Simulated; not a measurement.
# Cu2O2S2La2, PBE +U: a self-consistent calculation at fixed positions

Program: an electronic-structure code (development build), plane waves with its own PAW datasets. The cell is a known structure type with other elements put in, then strained and with its atoms displaced. It was generated, and needn't be a real material.

## Input

Lengths are in Å, energies in eV and positions fractional. Keys for the starting density, mixing and convergence are left out.

```yaml
crystal:
  lattice:
    - [3.80935, 0.03057, -0.018953]
    - [0.03057, 3.73367, -0.045538]
    - [-0.042301, -0.101634, 8.642831]
  atoms:
    - { symbol: Cu, position: [0.715187, 0.282375, 0.50275] }
    - { symbol: Cu, position: [0.199324, 0.750077, 0.50751] }
    - { symbol: O, position: [0.772513, 0.267248, 0.994536] }
    - { symbol: O, position: [0.227217, 0.736123, 0.006274] }
    - { symbol: S, position: [0.190681, 0.224176, 0.681877] }
    - { symbol: S, position: [0.743069, 0.764465, 0.320445] }
    - { symbol: La, position: [0.216835, 0.263451, 0.136853] }
    - { symbol: La, position: [0.748842, 0.733459, 0.833863] }
kpoints:
  mp_grid: { grid: [5, 5, 2], shift: [0.5, 0.5, 0.5] }
magnetization:
  spin_polarized: true
scf:
  occupations: { method: fermi_dirac }
hamiltonian:
  pseudopotentials: { kind: paw }
  xc: pbe
  hubbard:
    projectors: all-electron-ortho-atomic
    sites:
      - { species: Cu, l: d, u_eff: 2.73 }
      - { species: O, l: p, u_eff: 5.41 }
basis:
  ecutwfc: 420
```

## Result

- Free energy: -28693.7385 eV per cell, -3586.7173 eV per atom (its zero depends on the PAW datasets)
- Energy extrapolated to zero smearing: -28693.7385 eV per cell
- Valence electrons: 84
- k-points at the start of the run: 25
- Spin: collinear, with every site's spin moment under 0.01 μB

Electrons near each atom are the smooth valence density's integral over a sphere (radii in Å: Cu 1.40, O 0.95, S 1.32, La 1.40). The spheres may overlap, only waves up to 11 Å⁻¹ are summed, and the values aren't ionic charges.

| Atom | Electrons |
|---|---|
| Cu 1 | 18.69 |
| Cu 2 | 18.74 |
| O 3 | 5.89 |
| O 4 | 5.88 |
| S 5 | 5.56 |
| S 6 | 5.44 |
| La 7 | 8.60 |
| La 8 | 8.36 |

Long-wave Fourier components of the smooth valence density, as the integral over the cell of the density times exp(-iG·r), in electrons:

| h k l | d, Å | Re | Im |
|---|---|---|---|
| 0 0 1 | 8.641 | -18.4 | 2.15 |
| 0 0 2 | 4.320 | 34.3 | -2.90 |
| 1 0 0 | 3.809 | 5.33 | 0.77 |
| 0 1 0 | 3.732 | -4.36 | 0.34 |
| 1 0 -1 | 3.498 | 2.52 | -1.88 |
| 1 0 1 | 3.473 | -2.20 | -0.71 |
| 0 1 -1 | 3.457 | 3.63 | -1.17 |
| 0 1 1 | 3.397 | -1.04 | -1.09 |
| 0 0 3 | 2.880 | -21.7 | 0.62 |
| 1 0 -2 | 2.871 | 14.0 | 0.97 |
| 0 1 -2 | 2.858 | 5.13 | -0.92 |
| 1 0 2 | 2.844 | -9.79 | -2.71 |
| 0 1 2 | 2.792 | -12.4 | -0.94 |
| 1 1 0 | 2.688 | 24.8 | 2.67 |

This state isn't known to be the ground state.
